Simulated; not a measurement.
# Li4ZnAs2, a composed functional: a self-consistent calculation at fixed positions

Program: an electronic-structure code (development build), plane waves with its own PAW datasets. The cell is a known structure type with other elements put in, at an estimated volume. It was generated, and needn't be a real material.

## Input

Lengths are in Å, energies in eV and positions fractional. Keys for the starting density, mixing and convergence are left out.

```yaml
crystal:
  lattice:
    - [4.547583, 0.0, 0.0]
    - [2.273475, 3.93887, 0.0]
    - [2.273689, 1.312957, 7.079057]
  atoms:
    - { symbol: Li, position: [0.7912, 0.7912, 0.6264] }
    - { symbol: Li, position: [0.2088, 0.2088, 0.3736] }
    - { symbol: Li, position: [0.61521, 0.61521, 0.15437] }
    - { symbol: Li, position: [0.38479, 0.38479, 0.84563] }
    - { symbol: Zn, position: [0.0, 0.0, 0.0] }
    - { symbol: As, position: [0.91465, 0.91465, 0.25605] }
    - { symbol: As, position: [0.08535, 0.08535, 0.74395] }
kpoints:
  mp_grid: { grid: [5, 5, 3], shift: [0.5, 0.5, 0.0] }
magnetization:
  spin_polarized: false
scf:
  occupations: { method: fermi_dirac }
  lower_state_search: "off"
hamiltonian:
  pseudopotentials: { kind: paw }
  xc: { exchange: slater, correlation: lda }
basis:
  ecutwfc: 420
```

## Result

- Free energy: -13599.5087 eV per cell, -1942.7870 eV per atom (its zero depends on the PAW datasets)
- Energy extrapolated to zero smearing: -13599.5081 eV per cell
- Valence electrons: 54
- k-points at the start of the run: 38
- Spin: not polarised

Electrons near each atom are the smooth valence density's integral over a sphere (radii in Å: Li 1.40, Zn 1.40, As 1.40). The spheres may overlap, only waves up to 11 Å⁻¹ are summed, and the values aren't ionic charges.

| Atom | Electrons |
|---|---|
| Li 1 | 2.65 |
| Li 2 | 2.65 |
| Li 3 | 2.62 |
| Li 4 | 2.62 |
| Zn 5 | 13.54 |
| As 6 | 14.89 |
| As 7 | 14.89 |

Long-wave Fourier components of the smooth valence density, as its integral over the cell times exp(-iG·r), in electrons:

| h k l | d, Å | Re | Im |
|---|---|---|---|
| 0 0 1 | 7.079 | 9.26 | 0.00 |
| 0 1 0 | 3.873 | 27.7 | 0.00 |
| 1 0 0 | 3.873 | 27.7 | 0.00 |
| 1 1 1 | 3.872 | 27.7 | 0.00 |
| 0 1 1 | 3.693 | 17.3 | 0.00 |
| 1 0 1 | 3.693 | 17.3 | 0.00 |
| 1 1 0 | 3.692 | 17.3 | 0.00 |
| 0 0 2 | 3.539 | -14.8 | 0.00 |
| 0 1 -1 | 3.163 | -4.45 | 0.00 |
| 1 0 -1 | 3.163 | -4.45 | 0.00 |
| 1 1 2 | 3.163 | -4.45 | 0.00 |
| 0 1 2 | 2.888 | -2.76 | 0.00 |
| 1 0 2 | 2.888 | -2.76 | 0.00 |
| 1 1 -1 | 2.888 | -2.76 | 0.00 |

This state isn't known to be the ground state.
